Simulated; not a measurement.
# Cd2Au2S4Zn2, PBE: a self-consistent calculation at fixed positions

Program: an electronic-structure code (development build), plane waves with its own PAW datasets. The cell is a known structure type with other elements put in, then strained and with its atoms displaced. It was generated, and needn't be a real material.

## Input

Lengths are in Å, energies in eV and positions fractional. Keys for the starting density, mixing and convergence are left out.

```yaml
crystal:
  lattice:
    - [6.097319, -0.2036, -0.01026]
    - [3.265997, -6.517695, -0.042694]
    - [0.009408, -0.032269, -5.591572]
  atoms:
    - { symbol: Cd, position: [0.766588, 0.988815, 0.471034] }
    - { symbol: Cd, position: [0.265331, 0.984082, 0.528234] }
    - { symbol: Au, position: [0.482604, 0.996658, 0.030257] }
    - { symbol: Au, position: [0.996614, 0.029674, 0.994329] }
    - { symbol: S, position: [0.621169, 0.775153, 0.696023] }
    - { symbol: S, position: [0.912893, 0.202592, 0.703801] }
    - { symbol: S, position: [0.398475, 0.194186, 0.308588] }
    - { symbol: S, position: [0.073675, 0.806696, 0.261696] }
    - { symbol: Zn, position: [0.234739, 0.51211, 0.80274] }
    - { symbol: Zn, position: [0.772839, 0.475192, 0.21451] }
kpoints:
  mp_grid: { grid: [4, 3, 3], shift: [0.0, 0.0, 0.0] }
magnetization:
  spin_polarized: false
scf:
  occupations: { method: fermi_dirac }
  lower_state_search: "off"
hamiltonian:
  pseudopotentials: { kind: paw }
  xc: pbe
basis:
  ecutwfc: 420
```

## Result

- Free energy: -53046.8442 eV per cell, -5304.6844 eV per atom (its zero depends on the PAW datasets)
- Energy extrapolated to zero smearing: -53046.7612 eV per cell
- Valence electrons: 126
- k-points at the start of the run: 19
- Spin: not polarised

Electrons near each atom are the smooth valence density's integral over a sphere (radii in Å: Cd 1.40, Au 1.40, S 1.32, Zn 1.40). The spheres may overlap, only waves up to 11 Å⁻¹ are summed, and the values aren't ionic charges.

| Atom | Electrons |
|---|---|
| Cd 1 | 19.47 |
| Cd 2 | 19.37 |
| Au 3 | 18.26 |
| Au 4 | 18.63 |
| S 5 | 5.58 |
| S 6 | 6.17 |
| S 7 | 6.02 |
| S 8 | 6.01 |
| Zn 9 | 10.76 |
| Zn 10 | 10.76 |

Long-wave Fourier components of the smooth valence density, as its integral over the cell times exp(-iG·r), in electrons:

| h k l | d, Å | Re | Im |
|---|---|---|---|
| 0 1 0 | 6.405 | 53.5 | -0.41 |
| 1 1 0 | 5.647 | -0.26 | -4.99 |
| 0 0 1 | 5.591 | -1.37 | -3.04 |
| 1 0 0 | 5.360 | 3.72 | -0.71 |
| 0 1 1 | 4.236 | -11.0 | -7.45 |
| 0 1 -1 | 4.188 | -7.12 | -1.23 |
| 1 1 1 | 3.988 | -3.21 | 0.27 |
| 1 1 -1 | 3.958 | 4.56 | -5.40 |
| 1 0 -1 | 3.874 | -13.7 | -4.73 |
| 1 0 1 | 3.865 | 16.8 | -0.57 |
| 1 2 0 | 3.611 | -2.09 | -6.33 |
| 1 -1 0 | 3.390 | -3.14 | 1.36 |
| 0 2 0 | 3.202 | 58.6 | 1.39 |
| 1 2 1 | 3.050 | 28.4 | -1.91 |

This state isn't known to be the ground state.
